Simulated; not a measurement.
# HoSi2, r2SCAN +U with spin-orbit coupling: a self-consistent calculation at fixed positions

Program: an electronic-structure code (development build), plane waves with its own PAW datasets. The cell is a known structure type with other elements put in, then strained and with its atoms displaced. It was generated, and needn't be a real material.

## Input

Lengths are in Å, energies in eV and positions fractional. Keys for the starting density, mixing and convergence are left out.

```yaml
crystal:
  lattice:
    - [3.778606, -0.002117, 0.020589]
    - [-1.891137, 3.248283, -0.001407]
    - [0.022255, 0.011092, 4.071829]
  atoms:
    - { symbol: Ho, position: [0.896824, 0.932429, 0.980786], spin: 4, spin_axis: [0.99998, -0.00056, 0.00545] }
    - { symbol: Si, position: [0.351322, 0.706133, 0.443394] }
    - { symbol: Si, position: [0.642796, 0.209608, 0.556974] }
kpoints:
  mp_grid: { grid: [6, 6, 5], shift: [0.5, 0.5, 0.0] }
magnetization:
  noncollinear: true
  spin_orbit: true
scf:
  occupations: { method: fermi_dirac }
hamiltonian:
  pseudopotentials: { kind: paw_fr }
  xc: r2scan
  hubbard:
    sites: [{ species: Ho, l: f, u: 5.48, j: 0.65 }]
    projectors: all-electron-ortho-atomic
basis:
  ecutwfc: 500
```

## Result

- Free energy: -12585.9498 eV per cell, -4195.3166 eV per atom (its zero depends on the PAW datasets)
- Energy extrapolated to zero smearing: -12585.9340 eV per cell
- Valence electrons: 29
- k-points at the start of the run: 180
- Spin: spinor wavefunctions
- Total spin moment of the cell: about (4.0, 0.0, 0.0) μB

Electrons near each atom are the smooth valence density's integral over a sphere (radii in Å: Ho 1.40, Si 1.40). The spheres may overlap, only waves up to 11 Å⁻¹ are summed, and the values aren't ionic charges. The spin moments are the program's own, under a smooth weight round each atom that overlaps its neighbours', so an atom can show some of a neighbour's spin and they needn't add up to the total.

| Atom | Electrons | Spin moment (x, y, z), μB |
|---|---|---|
| Ho 1 | 19.08 | 3.83, 0.00, 0.02 |
| Si 2 | 4.35 | -0.01, 0.00, 0.00 |
| Si 3 | 4.41 | 0.00, 0.00, 0.00 |

Eigenvalues of the Hubbard occupation matrices (spin and orbital together):

- Ho 1 4f: 0.00 0.01 0.01 0.01 1.00 1.00 1.00 1.00 1.00 1.00 1.00 1.00 1.00 1.00

Long-wave Fourier components of the smooth valence density, as its integral over the cell times exp(-iG·r), in electrons:

| h k l | d, Å | Re | Im |
|---|---|---|---|
| 0 0 1 | 4.072 | 12.0 | 1.95 |
| 1 -1 0 | 3.268 | 11.6 | 3.77 |
| 1 0 0 | 3.264 | 9.47 | 8.59 |
| 0 1 0 | 3.247 | 13.0 | 5.87 |
| 1 0 1 | 2.562 | 8.93 | 8.25 |
| 1 -1 1 | 2.557 | 12.4 | 3.65 |
| 0 1 1 | 2.546 | 10.3 | 6.19 |
| 1 -1 -1 | 2.540 | 12.4 | 1.05 |
| 0 1 -1 | 2.532 | 10.6 | 3.33 |
| 1 0 -1 | 2.532 | 11.3 | 5.89 |
| 0 0 2 | 2.036 | 9.19 | 2.22 |
| 2 -1 0 | 1.889 | 5.43 | 6.51 |
| 1 -2 0 | 1.879 | 8.16 | -1.61 |
| 1 1 0 | 1.877 | 3.79 | 7.40 |

This state isn't known to be the ground state. An open f shell has many self-consistent states, and a run often ends in a higher one.
